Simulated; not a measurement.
# H2S, LDA: a self-consistent calculation at fixed positions

Program: an electronic-structure code (development build), plane waves with its own PAW datasets. The cell is strained, with displaced atoms. It was generated, and needn't be a real material.

## Input

Lengths are in Å, energies in eV and positions fractional. Keys for the starting density, mixing and convergence are left out.

```yaml
crystal:
  lattice:
    - [0.066667, 2.821224, 2.81468]
    - [2.784576, 0.063534, 2.817814]
    - [2.805124, 2.844905, 0.042986]
  atoms:
    - { symbol: H, position: [0.221139, 0.187725, 0.298065] }
    - { symbol: H, position: [0.704094, 0.772848, 0.798914] }
    - { symbol: S, position: [0.992511, 0.019162, 0.005811] }
kpoints:
  mp_grid: { grid: [6, 6, 6], shift: [0.5, 0.5, 0.5] }
magnetization:
  spin_polarized: false
scf:
  occupations: { method: gaussian, width: 0.0396 }
hamiltonian:
  pseudopotentials: { kind: paw }
  xc: lda
basis:
  ecutwfc: 420
```

## Result

- Free energy: -897.1827 eV per cell, -299.0609 eV per atom (its zero depends on the PAW datasets)
- Energy extrapolated to zero smearing: -897.1825 eV per cell
- Valence electrons: 8
- k-points at the start of the run: 108
- Spin: not polarised

Electrons near each atom are the smooth valence density's integral over a sphere (radii in Å: H 0.66, S 1.32). The spheres may overlap, only waves up to 11 Å⁻¹ are summed, and the values aren't ionic charges.

| Atom | Electrons |
|---|---|
| H 1 | 0.37 |
| H 2 | 0.37 |
| S 3 | 4.85 |

Long-wave Fourier components of the smooth valence density, as the integral over the cell of the density times exp(-iG·r), in electrons:

| h k l | d, Å | Re | Im |
|---|---|---|---|
| 1 1 1 | 3.283 | 2.66 | -0.34 |
| 0 0 1 | 3.217 | 2.80 | -0.09 |
| 0 1 0 | 3.185 | 2.99 | -0.30 |
| 1 0 0 | 3.180 | 2.69 | 0.10 |
| 1 0 1 | 2.800 | 1.29 | 0.09 |
| 1 1 0 | 2.794 | 1.34 | -0.54 |
| 0 1 1 | 2.760 | 1.25 | -0.17 |
| 1 1 2 | 1.997 | 1.26 | -0.25 |
| 2 1 1 | 1.992 | 1.25 | 0.14 |
| 1 2 1 | 1.980 | 1.16 | -0.05 |
| 0 1 -1 | 1.964 | 1.13 | 0.19 |
| 1 0 -1 | 1.948 | 1.08 | 0.36 |
| 1 -1 0 | 1.936 | 1.10 | 0.16 |
| 2 1 2 | 1.710 | 0.37 | 0.00 |

This state isn't known to be the ground state.
